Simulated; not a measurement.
# Cr4S8Cd2Se, r2SCAN: a self-consistent calculation at fixed positions

Program: an electronic-structure code (development build), plane waves with its own PAW datasets. The cell is a crystal's, with a point defect. It was generated, and needn't be a real material.

## Input

Lengths are in Å, energies in eV and positions fractional. Keys for the starting density, mixing and convergence are left out.

```yaml
crystal:
  lattice:
    - [-0.004661, 5.38119, 5.359823]
    - [5.375761, 0.009709, 5.345452]
    - [5.378896, 5.369955, 0.006574]
  atoms:
    - { symbol: Cr, position: [0.631379, 0.621488, 0.613057] }
    - { symbol: Cr, position: [0.134301, 0.631269, 0.608305] }
    - { symbol: Cr, position: [0.60702, 0.652938, 0.140293] }
    - { symbol: Cr, position: [0.653352, 0.122451, 0.601696] }
    - { symbol: S, position: [0.378394, 0.391762, 0.41061] }
    - { symbol: S, position: [0.418187, 0.890418, 0.85017] }
    - { symbol: S, position: [0.396341, 0.36346, 0.83415] }
    - { symbol: S, position: [0.853591, 0.424612, 0.872897] }
    - { symbol: S, position: [0.832763, 0.419107, 0.370441] }
    - { symbol: S, position: [0.841917, 0.880636, 0.84776] }
    - { symbol: S, position: [0.389198, 0.852723, 0.370792] }
    - { symbol: S, position: [0.850852, 0.841213, 0.433875] }
    - { symbol: Cd, position: [0.000555, 0.964191, 0.010863] }
    - { symbol: Cd, position: [0.222267, 0.237707, 0.239009] }
    - { symbol: Se, position: [0.248717, 0.15269, 0.611759] }
kpoints:
  mp_grid: { grid: [3, 3, 3], shift: [0.0, 0.0, 0.5] }
magnetization:
  spin_polarized: false
scf:
  occupations: { method: methfessel_paxton, width: 0.0324 }
  lower_state_search: "off"
hamiltonian:
  pseudopotentials: { kind: paw }
  xc: r2scan
total_charge: -2
basis:
  ecutwfc: 500
```

## Result

- Free energy: -42772.4481 eV per cell, -2851.4965 eV per atom (its zero depends on the PAW datasets)
- Energy extrapolated to zero smearing: -42772.4485 eV per cell
- Valence electrons: 162
- k-points at the start of the run: 14
- Spin: not polarised

Electrons near each atom are the smooth valence density's integral over a sphere (radii in Å: Cr 1.40, S 1.32, Cd 1.40, Se 1.40). The spheres may overlap, only waves up to 11 Å⁻¹ are summed, and the values aren't ionic charges.

| Atom | Electrons |
|---|---|
| Cr 1 | 13.15 |
| Cr 2 | 13.16 |
| Cr 3 | 13.23 |
| Cr 4 | 13.31 |
| S 5 | 5.76 |
| S 6 | 5.51 |
| S 7 | 5.37 |
| S 8 | 5.31 |
| S 9 | 5.47 |
| S 10 | 5.42 |
| S 11 | 5.52 |
| S 12 | 5.45 |
| Cd 13 | 18.75 |
| Cd 14 | 18.91 |
| Se 15 | 15.61 |

Long-wave Fourier components of the smooth valence density, as its integral over the cell times exp(-iG·r), in electrons:

| h k l | d, Å | Re | Im |
|---|---|---|---|
| 1 0 0 | 6.208 | -0.46 | -9.63 |
| 1 1 1 | 6.201 | 1.90 | -1.72 |
| 0 0 1 | 6.191 | -16.9 | 8.22 |
| 0 1 0 | 6.186 | 8.60 | -3.11 |
| 0 1 1 | 5.380 | 6.42 | 13.5 |
| 1 0 1 | 5.371 | 7.96 | 5.15 |
| 1 1 0 | 5.349 | -13.0 | -8.84 |
| 1 -1 0 | 3.801 | 40.7 | -6.07 |
| 1 1 2 | 3.800 | 22.6 | 19.3 |
| 2 1 1 | 3.797 | 28.9 | -4.25 |
| 1 0 -1 | 3.796 | 23.2 | 7.96 |
| 1 2 1 | 3.791 | 34.5 | -2.68 |
| 0 1 -1 | 3.783 | 18.2 | 4.93 |
| 1 -1 -1 | 3.245 | 13.1 | 22.3 |

This state isn't known to be the ground state.
